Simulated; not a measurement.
# B2Tb, PBE: a self-consistent calculation at fixed positions

Program: an electronic-structure code (development build), plane waves with its own PAW datasets. The cell is strained, with displaced atoms. It was generated, and needn't be a real material.

## Input

Lengths are in Å, energies in eV and positions fractional. Keys for the starting density, mixing and convergence are left out.

```yaml
crystal:
  lattice:
    - [3.414448, -0.018018, -0.018519]
    - [-1.722828, 2.961289, 0.040329]
    - [-0.021848, 0.042325, 3.950462]
  atoms:
    - { symbol: B, position: [0.345723, 0.663168, 0.495735] }
    - { symbol: B, position: [0.68039, 0.340436, 0.502029] }
    - { symbol: Tb, position: [0.000633, 0.994129, 0.00568] }
kpoints:
  mp_grid: { grid: [6, 6, 5], shift: [0.0, 0.5, 0.5] }
magnetization:
  spin_polarized: true
scf:
  occupations: { method: fermi_dirac }
hamiltonian:
  pseudopotentials: { kind: paw }
  xc: pbe
basis:
  ecutwfc: 420
```

## Result

- Free energy: -10257.0315 eV per cell, -3419.0105 eV per atom (its zero depends on the PAW datasets)
- Energy extrapolated to zero smearing: -10256.9509 eV per cell
- Valence electrons: 25
- k-points at the start of the run: 90
- Spin: collinear
- Total spin moment of the cell: about 6.1 μB

Electrons near each atom are the smooth valence density's integral over a sphere (radii in Å: B 1.15, Tb 1.40). The spheres may overlap, only waves up to 11 Å⁻¹ are summed, and the values aren't ionic charges. The spin moments are the program's own, from other spheres that don't overlap.

| Atom | Electrons | Spin moment, μB |
|---|---|---|
| B 1 | 2.78 | 0.00 |
| B 2 | 2.78 | 0.00 |
| Tb 3 | 16.83 | 6.01 |

Long-wave Fourier components of the smooth valence density, as the integral over the cell of the density times exp(-iG·r), in electrons:

| h k l | d, Å | Re | Im |
|---|---|---|---|
| 0 0 1 | 3.950 | 9.92 | -0.53 |
| 1 -1 0 | 2.969 | 10.1 | -0.37 |
| 0 1 0 | 2.952 | 9.87 | 0.44 |
| 1 0 0 | 2.942 | 9.95 | 0.07 |
| 1 -1 -1 | 2.396 | 10.2 | -0.12 |
| 0 1 1 | 2.389 | 10.3 | 0.01 |
| 1 0 1 | 2.361 | 10.0 | -0.42 |
| 1 0 -1 | 2.358 | 10.1 | 0.21 |
| 1 -1 1 | 2.351 | 9.96 | -0.75 |
| 0 1 -1 | 2.341 | 9.94 | 0.64 |
| 0 0 2 | 1.975 | 8.16 | -0.51 |
| 1 -2 0 | 1.713 | 6.24 | -0.48 |
| 2 -1 0 | 1.707 | 6.19 | -0.31 |
| 1 1 0 | 1.697 | 6.13 | 0.16 |

This state isn't known to be the ground state. An open f shell has many self-consistent states, and a run often ends in a higher one.
